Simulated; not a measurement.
# B4Ag2, r2SCAN: a self-consistent calculation at fixed positions

Program: an electronic-structure code (development build), plane waves with its own PAW datasets. The cell is a slab in vacuum. It was generated, and needn't be a real material.

## Input

Lengths are in Å, energies in eV and positions fractional. Keys for the starting density, mixing and convergence are left out.

```yaml
crystal:
  lattice:
    - [3.076927, 0.0, 0.0]
    - [1.581897, 2.618591, 0.0]
    - [0.0, 0.0, 18.456452]
  atoms:
    - { symbol: B, position: [0.684816, 0.642908, 0.034167] }
    - { symbol: B, position: [0.679865, 0.640391, 0.226601] }
    - { symbol: B, position: [0.366166, 0.28526, 0.043257] }
    - { symbol: B, position: [0.294171, 0.351022, 0.221897] }
    - { symbol: Ag, position: [0.000887, 0.989732, 0.139304] }
    - { symbol: Ag, position: [0.976828, 0.977458, 0.305354] }
kpoints:
  mp_grid: { grid: [7, 7, 1], shift: [0.0, 0.0, 0.0] }
magnetization:
  spin_polarized: false
scf:
  occupations: { method: fermi_dirac, width: 0.0223 }
  lower_state_search: "off"
hamiltonian:
  pseudopotentials: { kind: paw }
  xc: r2scan
basis:
  ecutwfc: 500
```

## Result

- Free energy: -15828.5284 eV per cell, -2638.0881 eV per atom (its zero depends on the PAW datasets)
- Energy extrapolated to zero smearing: -15828.5256 eV per cell
- Valence electrons: 50
- k-points at the start of the run: 25
- Spin: not polarised

Electrons near each atom are the smooth valence density's integral over a sphere (radii in Å: B 1.15, Ag 1.40). The spheres may overlap, only waves up to 11 Å⁻¹ are summed, and the values aren't ionic charges.

| Atom | Electrons |
|---|---|
| B 1 | 2.96 |
| B 2 | 3.47 |
| B 3 | 3.05 |
| B 4 | 3.46 |
| Ag 5 | 18.46 |
| Ag 6 | 18.35 |

Long-wave Fourier components of the smooth valence density, as its integral over the cell times exp(-iG·r), in electrons:

| h k l | d, Å | Re | Im |
|---|---|---|---|
| 0 0 1 | 18.456 | 12.3 | -39.2 |
| 0 0 2 | 9.228 | -17.4 | -10.5 |
| 0 0 3 | 6.152 | 1.30 | 1.32 |
| 0 0 4 | 4.614 | -5.94 | -10.9 |
| 0 0 5 | 3.691 | -14.9 | 9.93 |
| 0 0 6 | 3.076 | 11.5 | 16.8 |
| 1 1 0 | 2.672 | 20.1 | 3.77 |
| 1 1 1 | 2.644 | 5.75 | -18.2 |
| 1 1 -1 | 2.644 | -1.15 | 16.8 |
| 0 0 7 | 2.637 | 16.2 | -8.20 |
| 1 0 0 | 2.634 | 20.7 | 1.67 |
| 0 1 0 | 2.619 | 20.2 | 2.07 |
| 1 0 1 | 2.607 | 3.69 | -18.6 |
| 1 0 -1 | 2.607 | 0.82 | 17.6 |

This state isn't known to be the ground state.
